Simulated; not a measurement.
# Cu2Ce2Ge2, PBE: a self-consistent calculation at fixed positions

Program: an electronic-structure code (development build), plane waves with its own PAW datasets. The cell is a known structure type with other elements put in, then strained and with its atoms displaced. It was generated, and needn't be a real material.

## Input

Lengths are in Å, energies in eV and positions fractional. Keys for the starting density, mixing and convergence are left out.

```yaml
crystal:
  lattice:
    - [2.254037, 3.876364, -0.110384]
    - [-2.344904, 3.928826, -0.054693]
    - [-0.095573, -0.163559, 7.604404]
  atoms:
    - { symbol: Cu, position: [0.32039, 0.300199, 0.216981] }
    - { symbol: Cu, position: [0.624275, 0.694425, 0.741355] }
    - { symbol: Ce, position: [0.011008, 0.987934, 0.99216] }
    - { symbol: Ce, position: [0.020371, 0.001125, 0.522441] }
    - { symbol: Ge, position: [0.314206, 0.325397, 0.742101] }
    - { symbol: Ge, position: [0.661418, 0.705087, 0.264066] }
kpoints:
  mp_grid: { grid: [5, 5, 3], shift: [0.5, 0.0, 0.0] }
magnetization:
  spin_polarized: false
scf:
  occupations: { method: fermi_dirac }
  lower_state_search: "off"
hamiltonian:
  pseudopotentials: { kind: paw }
  xc: pbe
basis:
  ecutwfc: 420
```

## Result

- Free energy: -34994.1305 eV per cell, -5832.3551 eV per atom (its zero depends on the PAW datasets)
- Energy extrapolated to zero smearing: -34993.8810 eV per cell
- Valence electrons: 90
- k-points at the start of the run: 38
- Spin: not polarised

Electrons near each atom are the smooth valence density's integral over a sphere (radii in Å: Cu 1.40, Ce 1.40, Ge 1.40). The spheres may overlap, only waves up to 11 Å⁻¹ are summed, and the values aren't ionic charges.

| Atom | Electrons |
|---|---|
| Cu 1 | 18.41 |
| Cu 2 | 18.50 |
| Ce 3 | 9.29 |
| Ce 4 | 9.29 |
| Ge 5 | 13.00 |
| Ge 6 | 12.90 |

Long-wave Fourier components of the smooth valence density, as its integral over the cell times exp(-iG·r), in electrons:

| h k l | d, Å | Re | Im |
|---|---|---|---|
| 0 0 1 | 7.597 | 1.03 | 2.30 |
| 0 1 0 | 4.002 | -5.38 | 1.07 |
| 1 0 0 | 3.919 | -15.5 | -5.38 |
| 1 1 0 | 3.899 | -19.9 | -4.14 |
| 0 0 2 | 3.799 | -39.6 | -8.51 |
| 1 0 -1 | 3.546 | 5.86 | -1.50 |
| 0 1 1 | 3.541 | -9.72 | -5.17 |
| 0 1 -1 | 3.541 | 9.37 | -2.45 |
| 1 1 -1 | 3.531 | -9.62 | -1.87 |
| 1 0 1 | 3.423 | -5.88 | -5.46 |
| 1 1 1 | 3.410 | 7.80 | 9.85 |
| 1 0 -2 | 2.789 | 38.0 | -0.49 |
| 1 1 -2 | 2.781 | 30.5 | -0.47 |
| 0 1 2 | 2.755 | 16.5 | 0.32 |

This state isn't known to be the ground state.
